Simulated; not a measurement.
# Sn2Cd2S7SeLi4, LDA: a self-consistent calculation at fixed positions

Program: an electronic-structure code (development build), plane waves with its own PAW datasets. The cell is a crystal's, with a point defect. It was generated, and needn't be a real material.

## Input

Lengths are in Å, energies in eV and positions fractional. Keys for the starting density, mixing and convergence are left out.

```yaml
crystal:
  lattice:
    - [7.830017, -0.059081, 0.118758]
    - [-0.05175, 7.070477, -0.181756]
    - [0.09686, -0.169242, 6.367397]
  atoms:
    - { symbol: Sn, position: [0.534472, 0.159922, 0.811764] }
    - { symbol: Sn, position: [0.0054, 0.860203, 0.348789] }
    - { symbol: Cd, position: [0.481104, 0.845246, 0.322078] }
    - { symbol: Cd, position: [0.991529, 0.169508, 0.770321] }
    - { symbol: S, position: [0.505262, 0.180868, 0.174167] }
    - { symbol: Se, position: [0.00502, 0.802784, 0.671512] }
    - { symbol: S, position: [0.482011, 0.85284, 0.719308] }
    - { symbol: S, position: [0.999846, 0.161682, 0.189908] }
    - { symbol: S, position: [0.23557, 0.336608, 0.683901] }
    - { symbol: S, position: [0.246953, 0.68263, 0.203401] }
    - { symbol: S, position: [0.733659, 0.347518, 0.662909] }
    - { symbol: S, position: [0.76164, 0.673303, 0.172703] }
    - { symbol: Li, position: [0.242638, 0.356669, 0.307491] }
    - { symbol: Li, position: [0.262908, 0.644083, 0.799921] }
    - { symbol: Li, position: [0.753049, 0.339187, 0.336451] }
    - { symbol: Li, position: [0.742881, 0.668265, 0.817304] }
kpoints:
  mp_grid: { grid: [3, 3, 3], shift: [0.5, 0.0, 0.5] }
magnetization:
  spin_polarized: false
scf:
  occupations: { method: fermi_dirac }
  lower_state_search: "off"
hamiltonian:
  pseudopotentials: { kind: paw }
  xc: lda
total_charge: 1
basis:
  ecutwfc: 420
```

## Result

- Free energy: -40286.3247 eV per cell, -2517.8953 eV per atom (its zero depends on the PAW datasets)
- Energy extrapolated to zero smearing: -40286.2083 eV per cell
- Valence electrons: 137
- k-points at the start of the run: 14
- Spin: not polarised

Electrons near each atom are the smooth valence density's integral over a sphere (radii in Å: Sn 1.40, Cd 1.40, S 1.32, Se 1.40, Li 1.40). The spheres may overlap, only waves up to 11 Å⁻¹ are summed, and the values aren't ionic charges.

| Atom | Electrons |
|---|---|
| Sn 1 | 12.53 |
| Sn 2 | 12.66 |
| Cd 3 | 18.85 |
| Cd 4 | 18.85 |
| S 5 | 5.31 |
| Se 6 | 15.41 |
| S 7 | 5.39 |
| S 8 | 5.23 |
| S 9 | 5.29 |
| S 10 | 5.39 |
| S 11 | 5.44 |
| S 12 | 5.19 |
| Li 13 | 2.82 |
| Li 14 | 2.97 |
| Li 15 | 3.10 |
| Li 16 | 2.96 |

Long-wave Fourier components of the smooth valence density, as its integral over the cell times exp(-iG·r), in electrons:

| h k l | d, Å | Re | Im |
|---|---|---|---|
| 1 0 0 | 7.827 | 10.4 | 0.11 |
| 0 1 0 | 7.063 | 30.4 | 7.92 |
| 0 0 1 | 6.359 | -12.9 | 11.3 |
| 1 -1 0 | 5.279 | -3.45 | 1.41 |
| 1 1 0 | 5.208 | 7.77 | -1.51 |
| 1 0 1 | 5.009 | -11.2 | 22.4 |
| 1 0 -1 | 4.865 | -2.62 | -17.1 |
| 0 1 -1 | 4.853 | -32.2 | -18.1 |
| 0 1 1 | 4.608 | 22.1 | -15.2 |
| 1 -1 1 | 4.185 | 3.65 | 9.66 |
| 1 1 -1 | 4.066 | 4.52 | -8.27 |
| 1 1 1 | 3.993 | -12.8 | 6.48 |
| 1 -1 -1 | 3.949 | -5.02 | -2.97 |
| 2 0 0 | 3.913 | 49.2 | -0.69 |

This state isn't known to be the ground state.
